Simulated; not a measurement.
# Se4Cu4, PBE +U: a self-consistent calculation at fixed positions

Program: an electronic-structure code (development build), plane waves with its own PAW datasets. The cell is a crystal's, with a point defect. It was generated, and needn't be a real material. It carries a charge of -2 e.

## Input

Lengths are in Å, energies in eV and positions fractional. Keys for the starting density, mixing and convergence are left out.

```yaml
crystal:
  lattice:
    - [-0.006031, 5.520343, -0.02447]
    - [5.669855, -0.006031, -0.116639]
    - [2.945311, 2.780946, -5.404564]
  atoms:
    - { symbol: Se, position: [0.44113, 0.448229, 0.720363] }
    - { symbol: Se, position: [0.541355, 0.110734, 0.264057] }
    - { symbol: Cu, position: [0.864585, 0.864744, 0.794883] }
    - { symbol: Se, position: [0.126987, 0.623929, 0.212125] }
    - { symbol: Cu, position: [0.943022, 0.011769, 0.983783] }
    - { symbol: Cu, position: [0.729381, 0.239974, 0.543265] }
    - { symbol: Se, position: [0.515301, 0.491924, 0.980115] }
    - { symbol: Cu, position: [0.25188, 0.749229, 0.503222] }
kpoints:
  mp_grid: { grid: [4, 4, 4], shift: [0.5, 0.5, 0.0] }
magnetization:
  spin_polarized: false
scf:
  occupations: { method: fermi_dirac }
  lower_state_search: "off"
hamiltonian:
  pseudopotentials: { kind: paw }
  xc: pbe
  hubbard:
    projectors: all-electron-ortho-atomic
    sites: [{ species: Cu, l: d, u_eff: 4.08 }]
total_charge: -2
basis:
  ecutwfc: 420
```

## Result

- Free energy: -48350.5048 eV per cell, -6043.8131 eV per atom (its zero depends on the PAW datasets)
- Energy extrapolated to zero smearing: -48350.4609 eV per cell
- Valence electrons: 142
- k-points at the start of the run: 32
- Spin: not polarised

Electrons near each atom are the smooth valence density's integral over a sphere (radii in Å: Se 1.40, Cu 1.40). The spheres may overlap, only waves up to 11 Å⁻¹ are summed, and the values aren't ionic charges.

| Atom | Electrons |
|---|---|
| Se 1 | 15.66 |
| Se 2 | 15.65 |
| Cu 3 | 19.11 |
| Se 4 | 15.20 |
| Cu 5 | 18.90 |
| Cu 6 | 18.69 |
| Se 7 | 15.83 |
| Cu 8 | 19.06 |

Eigenvalues of the Hubbard occupation matrices (for one spin):

- Cu 3 3d: 0.98 0.99 0.99 0.99 1.00
- Cu 5 3d: 0.98 0.99 0.99 0.99 1.00
- Cu 6 3d: 0.98 0.99 0.99 0.99 0.99
- Cu 8 3d: 0.97 0.98 0.99 0.99 0.99

Long-wave Fourier components of the smooth valence density, as the integral over the cell of the density times exp(-iG·r), in electrons:

| h k l | d, Å | Re | Im |
|---|---|---|---|
| 0 0 1 | 5.330 | 1.26 | 11.4 |
| 0 1 1 | 5.092 | 1.94 | 2.39 |
| 1 0 1 | 4.920 | -4.77 | 11.4 |
| 0 1 0 | 4.919 | 3.70 | 7.41 |
| 1 0 0 | 4.884 | -4.80 | 8.82 |
| 1 -1 0 | 3.959 | -0.57 | -0.36 |
| 1 1 1 | 3.949 | -7.36 | 28.6 |
| 1 1 2 | 3.228 | 51.7 | -40.7 |
| 1 -1 -1 | 3.213 | 59.7 | -39.6 |
| 1 -1 1 | 3.144 | 48.7 | 50.6 |
| 1 1 0 | 3.120 | 55.0 | 48.4 |
| 0 1 2 | 3.069 | -4.40 | 8.47 |
| 1 0 2 | 3.000 | 0.30 | 6.97 |
| 1 0 -1 | 2.976 | 27.8 | 6.50 |

This state isn't known to be the ground state.
